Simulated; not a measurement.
# K4Ag2As2, a composed functional: a self-consistent calculation at fixed positions

Program: an electronic-structure code (development build), plane waves with its own PAW datasets. The cell is disordered. It was generated, and needn't be a real material.

## Input

Lengths are in Å, energies in eV and positions fractional. Keys for the starting density, mixing and convergence are left out.

```yaml
crystal:
  lattice:
    - [5.519159, 0.462604, 0.058083]
    - [0.094225, 7.614824, 0.30415]
    - [0.872312, -0.319044, 5.927855]
  atoms:
    - { symbol: K, position: [0.239277, 0.118605, 0.872181] }
    - { symbol: K, position: [0.851856, 0.645622, 0.445378] }
    - { symbol: K, position: [0.192762, 0.649286, 0.899442] }
    - { symbol: K, position: [0.817246, 0.106662, 0.372429] }
    - { symbol: Ag, position: [0.647886, 0.837255, 0.025197] }
    - { symbol: Ag, position: [0.323752, 0.8576, 0.442619] }
    - { symbol: As, position: [0.428322, 0.476924, 0.286097] }
    - { symbol: As, position: [0.617576, 0.374855, 0.744867] }
kpoints:
  mp_grid: { grid: [4, 3, 3], shift: [0.5, 0.0, 0.5] }
magnetization:
  spin_polarized: false
scf:
  occupations: { method: fermi_dirac }
  lower_state_search: "off"
hamiltonian:
  pseudopotentials: { kind: paw }
  xc: { exchange: r2scan, correlation: pbe }
basis:
  ecutwfc: 500
```

## Result

- Free energy: -31103.6393 eV per cell, -3887.9549 eV per atom (its zero depends on the PAW datasets)
- Energy extrapolated to zero smearing: -31103.5772 eV per cell
- Valence electrons: 104
- k-points at the start of the run: 18
- Spin: not polarised

Electrons near each atom are the smooth valence density's integral over a sphere (radii in Å: K 1.40, Ag 1.40, As 1.40). The spheres may overlap, only waves up to 11 Å⁻¹ are summed, and the values aren't ionic charges.

| Atom | Electrons |
|---|---|
| K 1 | 7.87 |
| K 2 | 7.93 |
| K 3 | 7.91 |
| K 4 | 7.87 |
| Ag 5 | 18.00 |
| Ag 6 | 18.02 |
| As 7 | 13.77 |
| As 8 | 13.84 |

Long-wave Fourier components of the smooth valence density, as the integral over the cell of the density times exp(-iG·r), in electrons:

| h k l | d, Å | Re | Im |
|---|---|---|---|
| 0 1 0 | 7.583 | -1.05 | 19.3 |
| 0 0 1 | 5.929 | -3.64 | -6.33 |
| 1 0 0 | 5.449 | -28.9 | 0.10 |
| 0 1 -1 | 4.733 | -10.2 | 4.40 |
| 1 1 0 | 4.649 | 12.4 | -4.82 |
| 0 1 1 | 4.611 | 15.0 | -1.12 |
| 1 0 1 | 4.357 | -5.56 | 11.8 |
| 1 -1 0 | 4.231 | 1.46 | -0.14 |
| 1 1 1 | 3.879 | -17.6 | 8.65 |
| 0 2 0 | 3.792 | -0.20 | 18.7 |
| 1 0 -1 | 3.738 | -0.77 | 3.82 |
| 1 -1 1 | 3.684 | 33.8 | 9.87 |
| 1 1 -1 | 3.472 | -22.7 | 8.40 |
| 1 2 0 | 3.268 | -9.78 | -36.5 |

This state isn't known to be the ground state.
